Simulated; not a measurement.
# OS2NC3H5, a composed functional: a self-consistent calculation at fixed positions

Program: an electronic-structure code (development build), plane waves with its own PAW datasets. The system is an isolated atom, molecule or cluster in a periodic box.

## Input

Lengths are in Å, energies in eV and positions fractional. Keys for the starting density, mixing and convergence are left out.

```yaml
crystal:
  lattice:
    - [14.046855, 0.0, 0.0]
    - [0.0, 15.24658, 0.0]
    - [0.0, 0.0, 13.612631]
  atoms:
    - { symbol: O, position: [0.456721663, 0.655891812, 0.500083466] }
    - { symbol: S, position: [0.504804599, 0.636052834, 0.61458788] }
    - { symbol: "N", position: [0.552973634, 0.535327064, 0.590188782] }
    - { symbol: C, position: [0.527494607, 0.511824813, 0.492008217] }
    - { symbol: C, position: [0.494043191, 0.411967737, 0.492400209] }
    - { symbol: S, position: [0.566377151, 0.344108188, 0.495129115] }
    - { symbol: C, position: [0.443181213, 0.570188547, 0.458057608] }
    - { symbol: H, position: [0.626501935, 0.544130572, 0.589003379] }
    - { symbol: H, position: [0.580520582, 0.516500634, 0.435745456] }
    - { symbol: H, position: [0.418495085, 0.396943452, 0.491462348] }
    - { symbol: H, position: [0.373498065, 0.543077612, 0.489931701] }
    - { symbol: H, position: [0.439476007, 0.576331202, 0.38541212] }
kpoints:
  mp_grid: { grid: [1, 1, 1], shift: [0.0, 0.0, 0.0] }
magnetization:
  spin_polarized: false
scf:
  occupations: { method: cold, width: 0.0537 }
  lower_state_search: "off"
hamiltonian:
  pseudopotentials: { kind: paw }
  xc: { exchange: r2scan, correlation: pbe }
basis:
  ecutwfc: 500
```

## Result

- Free energy: -3596.0229 eV per cell, -299.6686 eV per atom (its zero depends on the PAW datasets)
- Energy extrapolated to zero smearing: -3596.0229 eV per cell
- Valence electrons: 40
- k-points at the start of the run: 1
- Spin: not polarised

Electrons near each atom are the smooth valence density's integral over a sphere (radii in Å: O 0.95, S 1.32, N 1.02, C 1.06, H 0.66). The spheres may overlap, only waves up to 11 Å⁻¹ are summed, and the values aren't ionic charges.

| Atom | Electrons |
|---|---|
| O 1 | 5.86 |
| S 2 | 5.92 |
| N 3 | 5.46 |
| C 4 | 4.77 |
| C 5 | 4.64 |
| S 6 | 6.04 |
| C 7 | 4.80 |
| H 8 | 0.93 |
| H 9 | 0.92 |
| H 10 | 0.89 |
| H 11 | 0.83 |
| H 12 | 1.02 |

Long-wave Fourier components of the smooth valence density, as its integral over the cell times exp(-iG·r), in electrons:

| h k l | d, Å | Re | Im |
|---|---|---|---|
| 0 1 0 | 15.247 | -30.3 | 5.97 |
| 1 0 0 | 14.047 | -36.8 | 1.31 |
| 0 0 1 | 13.613 | -36.0 | 4.34 |
| 1 1 0 | 10.331 | 30.9 | -6.91 |
| 1 -1 0 | 10.331 | 24.7 | 4.69 |
| 0 1 1 | 10.154 | 24.3 | -7.61 |
| 0 1 -1 | 10.154 | 30.2 | -1.30 |
| 1 0 1 | 9.775 | 31.5 | -5.06 |
| 1 0 -1 | 9.775 | 34.7 | 3.14 |
| 1 1 1 | 8.229 | -23.7 | 7.52 |
| 1 1 -1 | 8.229 | -32.3 | 2.83 |
| 1 -1 1 | 8.229 | -23.3 | 0.00 |
| 1 -1 -1 | 8.229 | -20.6 | -7.14 |
| 0 2 0 | 7.623 | 9.91 | -8.66 |

This state isn't known to be the ground state.
